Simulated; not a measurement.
# Ge8Li8, PBE: a self-consistent calculation at fixed positions

Program: an electronic-structure code (development build), plane waves with its own PAW datasets. The cell is a crystal's, with a point defect. It was generated, and needn't be a real material.

## Input

Lengths are in Å, energies in eV and positions fractional. Keys for the starting density, mixing and convergence are left out.

```yaml
crystal:
  lattice:
    - [-0.06386, -0.043911, 5.754424]
    - [4.918644, -4.910526, 2.860374]
    - [4.858498, 4.786519, -2.968177]
  atoms:
    - { symbol: Ge, position: [0.531634, 0.178752, 0.063956] }
    - { symbol: Ge, position: [0.150811, 0.50236, 0.135919] }
    - { symbol: Ge, position: [0.168659, 0.311657, 0.438219] }
    - { symbol: Ge, position: [0.955485, 0.063849, 0.329407] }
    - { symbol: Ge, position: [0.417254, 0.805112, 0.910405] }
    - { symbol: Ge, position: [0.826825, 0.540513, 0.879882] }
    - { symbol: Ge, position: [0.850746, 0.644258, 0.539475] }
    - { symbol: Li, position: [0.9337, 0.967197, 0.590177] }
    - { symbol: Ge, position: [0.00799, 0.216515, 0.957497] }
    - { symbol: Li, position: [0.694327, 0.539807, 0.184272] }
    - { symbol: Li, position: [0.731986, 0.27407, 0.565139] }
    - { symbol: Li, position: [0.507018, 0.973513, 0.28893] }
    - { symbol: Li, position: [0.049175, 0.804561, 0.076916] }
    - { symbol: Li, position: [0.334483, 0.445515, 0.814512] }
    - { symbol: Li, position: [0.248624, 0.707521, 0.44527] }
    - { symbol: Li, position: [0.503549, 0.051259, 0.642396] }
kpoints:
  mp_grid: { grid: [4, 3, 3], shift: [0.5, 0.5, 0.5] }
magnetization:
  spin_polarized: false
scf:
  occupations: { method: fermi_dirac }
  lower_state_search: "off"
hamiltonian:
  pseudopotentials: { kind: paw }
  xc: pbe
basis:
  ecutwfc: 420
```

## Result

- Free energy: -35995.8254 eV per cell, -2249.7391 eV per atom (its zero depends on the PAW datasets)
- Energy extrapolated to zero smearing: -35995.7410 eV per cell
- Valence electrons: 136
- k-points at the start of the run: 18
- Spin: not polarised

Electrons near each atom are the smooth valence density's integral over a sphere (radii in Å: Ge 1.40, Li 1.40). The spheres may overlap, only waves up to 11 Å⁻¹ are summed, and the values aren't ionic charges.

| Atom | Electrons |
|---|---|
| Ge 1 | 12.98 |
| Ge 2 | 13.49 |
| Ge 3 | 12.92 |
| Ge 4 | 13.16 |
| Ge 5 | 12.80 |
| Ge 6 | 13.59 |
| Ge 7 | 12.79 |
| Li 8 | 3.08 |
| Ge 9 | 12.93 |
| Li 10 | 2.92 |
| Li 11 | 2.77 |
| Li 12 | 2.74 |
| Li 13 | 2.97 |
| Li 14 | 2.77 |
| Li 15 | 2.72 |
| Li 16 | 2.72 |

Long-wave Fourier components of the smooth valence density, as its integral over the cell times exp(-iG·r), in electrons:

| h k l | d, Å | Re | Im |
|---|---|---|---|
| 0 1 0 | 6.957 | -11.2 | -13.1 |
| 0 0 1 | 6.780 | 17.3 | -8.81 |
| 1 0 -1 | 5.007 | -3.42 | 5.01 |
| 1 1 -1 | 4.976 | -15.9 | -3.53 |
| 1 1 0 | 4.910 | -21.6 | -9.98 |
| 1 0 0 | 4.907 | 24.2 | -0.26 |
| 0 1 1 | 4.886 | -18.6 | -11.5 |
| 0 1 -1 | 4.825 | 11.1 | 3.27 |
| 1 -1 -1 | 3.520 | -36.6 | 8.19 |
| 1 0 -2 | 3.497 | 3.88 | -10.5 |
| 1 2 -1 | 3.488 | 5.58 | 4.01 |
| 0 2 0 | 3.478 | -3.82 | -20.2 |
| 1 2 0 | 3.476 | 37.8 | -1.38 |
| 1 1 -2 | 3.475 | -55.1 | -14.6 |

This state isn't known to be the ground state.
